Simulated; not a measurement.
# ZnTlF6VK, a composed functional: a self-consistent calculation at fixed positions

Program: an electronic-structure code (development build), plane waves with its own PAW datasets. The cell is a stack of two films. It was generated, and needn't be a real material.

## Input

Lengths are in Å, energies in eV and positions fractional. Keys for the starting density, mixing and convergence are left out.

```yaml
crystal:
  lattice:
    - [4.223886, -0.001174, -0.006001]
    - [-0.00166, 5.887305, -0.036014]
    - [-0.009572, -0.040617, 6.707496]
  atoms:
    - { symbol: Zn, position: [0.148072, 0.776571, 0.109157] }
    - { symbol: Tl, position: [0.617004, 0.27668, 0.105125] }
    - { symbol: F, position: [0.123878, 0.015181, 0.317163] }
    - { symbol: F, position: [0.594281, 0.772546, 0.090025] }
    - { symbol: F, position: [0.14423, 0.523241, 0.323671] }
    - { symbol: V, position: [0.280277, 0.505308, 0.632802] }
    - { symbol: F, position: [0.791264, 0.504717, 0.642445] }
    - { symbol: F, position: [0.301895, 0.758156, 0.844221] }
    - { symbol: F, position: [0.295487, 0.260211, 0.861333] }
    - { symbol: K, position: [0.795524, 0.015448, 0.612235] }
kpoints:
  mp_grid: { grid: [4, 3, 3], shift: [0.5, 0.0, 0.5] }
magnetization:
  spin_polarized: true
scf:
  occupations: { method: fermi_dirac }
hamiltonian:
  pseudopotentials: { kind: paw }
  xc: { exchange: r2scan, correlation: pbe }
basis:
  ecutwfc: 500
```

## Result

- Free energy: -24105.9531 eV per cell, -2410.5953 eV per atom (its zero depends on the PAW datasets)
- Energy extrapolated to zero smearing: -24105.9530 eV per cell
- Valence electrons: 89
- k-points at the start of the run: 18
- Spin: collinear
- Total spin moment of the cell: about 3.0 μB

Electrons near each atom are the smooth valence density's integral over a sphere (radii in Å: Zn 1.40, Tl 1.40, F 0.96, V 1.40, K 1.40). The spheres may overlap, only waves up to 11 Å⁻¹ are summed, and the values aren't ionic charges. The spin moments are the program's own, from other spheres that don't overlap.

| Atom | Electrons | Spin moment, μB |
|---|---|---|
| Zn 1 | 11.60 | 0.00 |
| Tl 2 | 11.23 | 0.00 |
| F 3 | 6.74 | 0.00 |
| F 4 | 6.76 | 0.00 |
| F 5 | 6.73 | 0.00 |
| V 6 | 11.97 | 2.22 |
| F 7 | 6.76 | 0.02 |
| F 8 | 6.79 | 0.01 |
| F 9 | 6.77 | 0.01 |
| K 10 | 7.82 | 0.00 |

Long-wave Fourier components of the smooth valence density, as its integral over the cell times exp(-iG·r), in electrons:

| h k l | d, Å | Re | Im |
|---|---|---|---|
| 0 0 1 | 6.707 | 7.41 | -0.09 |
| 0 1 0 | 5.887 | -9.62 | 6.68 |
| 0 1 -1 | 4.451 | 3.12 | 14.0 |
| 0 1 1 | 4.398 | 10.4 | -4.15 |
| 1 0 0 | 4.224 | -0.06 | -16.9 |
| 1 0 -1 | 3.579 | -11.7 | 2.93 |
| 1 0 1 | 3.570 | -11.1 | -9.45 |
| 1 -1 0 | 3.433 | -6.36 | 1.60 |
| 1 1 0 | 3.431 | 13.4 | 13.2 |
| 0 0 2 | 3.354 | -6.05 | -21.2 |
| 1 1 -1 | 3.066 | 6.09 | 2.14 |
| 1 -1 1 | 3.062 | -15.9 | -6.64 |
| 1 -1 -1 | 3.050 | 4.29 | -16.1 |
| 1 1 1 | 3.043 | 3.05 | -8.56 |

This state isn't known to be the ground state.
